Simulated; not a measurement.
# Bi2Ni2O6, r2SCAN +U: a self-consistent calculation at fixed positions

Program: an electronic-structure code (development build), plane waves with its own PAW datasets. The cell is a known structure type with other elements put in, at an estimated volume. It was generated, and needn't be a real material.

## Input

Lengths are in Å, energies in eV and positions fractional. Keys for the starting density, mixing and convergence are left out.

```yaml
crystal:
  lattice:
    - [5.55480743, 0.0, 0.0]
    - [-2.77740372, 4.81061522, 0.0]
    - [-2.77740372, 1.60353841, 4.60338421]
  atoms:
    - { symbol: Bi, position: [0.0, 0.0, 0.0] }
    - { symbol: Bi, position: [0.5, 0.5, 0.5] }
    - { symbol: Ni, position: [0.2208, 0.7792, 0.6624], spin: 2.0 }
    - { symbol: Ni, position: [0.7208, 0.2792, 0.1624], spin: -2.0 }
    - { symbol: O, position: [0.3977, 0.0657, 0.8551] }
    - { symbol: O, position: [0.9343, 0.4769, 0.8551] }
    - { symbol: O, position: [0.5231, 0.6023, 0.8551] }
    - { symbol: O, position: [0.4343, 0.1023, 0.3551] }
    - { symbol: O, position: [0.0231, 0.5657, 0.3551] }
    - { symbol: O, position: [0.8977, 0.9769, 0.3551] }
kpoints:
  mp_grid: { grid: [4, 4, 4], shift: [0.0, 0.0, 0.5] }
magnetization:
  spin_polarized: true
scf:
  occupations: { method: methfessel_paxton, width: 0.0123 }
hamiltonian:
  pseudopotentials: { kind: paw }
  xc: r2scan
  hubbard:
    projectors: all-electron-ortho-atomic
    sites: [{ species: Ni, l: d, u_eff: 4.0 }]
basis:
  ecutwfc: 500
```

## Result

- Free energy: -39917.2441 eV per cell, -3991.7244 eV per atom (its zero depends on the PAW datasets)
- Energy extrapolated to zero smearing: -39917.2441 eV per cell
- Valence electrons: 102
- k-points at the start of the run: 12
- Spin: collinear
- Total spin moment of the cell: about -2.0 μB

Electrons near each atom are the smooth valence density's integral over a sphere (radii in Å: Bi 1.40, Ni 1.38, O 0.95). The spheres may overlap, only waves up to 11 Å⁻¹ are summed, and the values aren't ionic charges. The spin moments are the program's own, from other spheres that don't overlap.

| Atom | Electrons | Spin moment, μB |
|---|---|---|
| Bi 1 | 12.63 | 0.01 |
| Bi 2 | 12.63 | 0.01 |
| Ni 3 | 17.90 | -1.44 |
| Ni 4 | 17.90 | -1.44 |
| O 5 | 5.67 | 0.17 |
| O 6 | 5.67 | 0.17 |
| O 7 | 5.67 | 0.17 |
| O 8 | 5.67 | 0.17 |
| O 9 | 5.67 | 0.17 |
| O 10 | 5.67 | 0.17 |

Long-wave Fourier components of the smooth valence density, as the integral over the cell of the density times exp(-iG·r), in electrons:

| h k l | d, Å | Re | Im |
|---|---|---|---|
| 0 1 1 | 3.947 | -14.0 | -17.3 |
| 1 -1 0 | 3.947 | -14.0 | -17.3 |
| 1 0 -1 | 3.947 | -14.0 | 17.3 |
| 0 1 -1 | 2.805 | 29.6 | -11.3 |
| 1 0 1 | 2.805 | 29.6 | 11.3 |
| 1 -1 -2 | 2.805 | 29.6 | -11.3 |
| 1 1 0 | 2.777 | 30.7 | 0.00 |
| 1 -2 -1 | 2.777 | 30.7 | 0.00 |
| 2 -1 -1 | 2.777 | 30.7 | 0.00 |
| 1 1 1 | 2.378 | 8.65 | -6.68 |
| 2 -1 0 | 2.378 | -8.65 | 6.68 |
| 1 1 -1 | 2.378 | -8.65 | -6.68 |
| 1 -2 0 | 2.378 | 8.65 | -6.68 |
| 1 -2 -2 | 2.378 | -8.65 | -6.68 |

This state isn't known to be the ground state.
